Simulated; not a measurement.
# Mo2Cd4, RPBE: a self-consistent calculation at fixed positions

Program: an electronic-structure code (development build), plane waves with its own PAW datasets. The cell is a known structure type with other elements put in, then strained and with its atoms displaced. It was generated, and needn't be a real material.

## Input

Lengths are in Å, energies in eV and positions fractional. Keys for the starting density, mixing and convergence are left out.

```yaml
crystal:
  lattice:
    - [-3.01276, 3.011214, 2.619192]
    - [3.009236, -2.936482, 2.52771]
    - [3.003333, 2.927055, -2.53183]
  atoms:
    - { symbol: Mo, position: [0.251329, 0.253932, 0.998136] }
    - { symbol: Mo, position: [0.745958, 0.749174, 0.010407] }
    - { symbol: Cd, position: [0.667633, 0.16072, 0.817985] }
    - { symbol: Cd, position: [0.160245, 0.358337, 0.495441] }
    - { symbol: Cd, position: [0.346413, 0.852421, 0.193366] }
    - { symbol: Cd, position: [0.85032, 0.647497, 0.504673] }
kpoints:
  mp_grid: { grid: [5, 5, 4], shift: [0.0, 0.5, 0.5] }
magnetization:
  spin_polarized: false
scf:
  occupations: { method: fermi_dirac }
  lower_state_search: "off"
hamiltonian:
  pseudopotentials: { kind: paw }
  xc: rpbe
basis:
  ecutwfc: 420
```

## Result

- Free energy: -42967.7112 eV per cell, -7161.2852 eV per atom (its zero depends on the PAW datasets)
- Energy extrapolated to zero smearing: -42967.6354 eV per cell
- Valence electrons: 108
- k-points at the start of the run: 50
- Spin: not polarised

Electrons near each atom are the smooth valence density's integral over a sphere (radii in Å: Mo 1.40, Cd 1.40). The spheres may overlap, only waves up to 11 Å⁻¹ are summed, and the values aren't ionic charges.

| Atom | Electrons |
|---|---|
| Mo 1 | 13.32 |
| Mo 2 | 13.32 |
| Cd 3 | 19.29 |
| Cd 4 | 19.30 |
| Cd 5 | 19.29 |
| Cd 6 | 19.28 |

Long-wave Fourier components of the smooth valence density, as its integral over the cell times exp(-iG·r), in electrons:

| h k l | d, Å | Re | Im |
|---|---|---|---|
| 1 -1 0 | 4.231 | -1.72 | 0.33 |
| 0 0 1 | 4.218 | 0.65 | -0.98 |
| 1 0 0 | 3.946 | 0.60 | 0.15 |
| 1 0 -1 | 3.912 | 0.20 | 0.36 |
| 0 1 0 | 3.907 | -1.82 | -0.37 |
| 0 1 -1 | 3.833 | 1.80 | -0.28 |
| 1 -1 -1 | 3.006 | -2.64 | 0.54 |
| 1 -1 1 | 2.968 | -3.21 | 0.41 |
| 1 1 -1 | 2.573 | 34.7 | -2.74 |
| 2 -1 -1 | 2.395 | -36.0 | 1.16 |
| 2 -1 0 | 2.393 | 32.3 | -1.56 |
| 0 1 1 | 2.388 | 35.3 | -1.94 |
| 1 0 1 | 2.387 | -34.8 | 2.19 |
| 1 -2 0 | 2.367 | -34.2 | -0.58 |

This state isn't known to be the ground state.
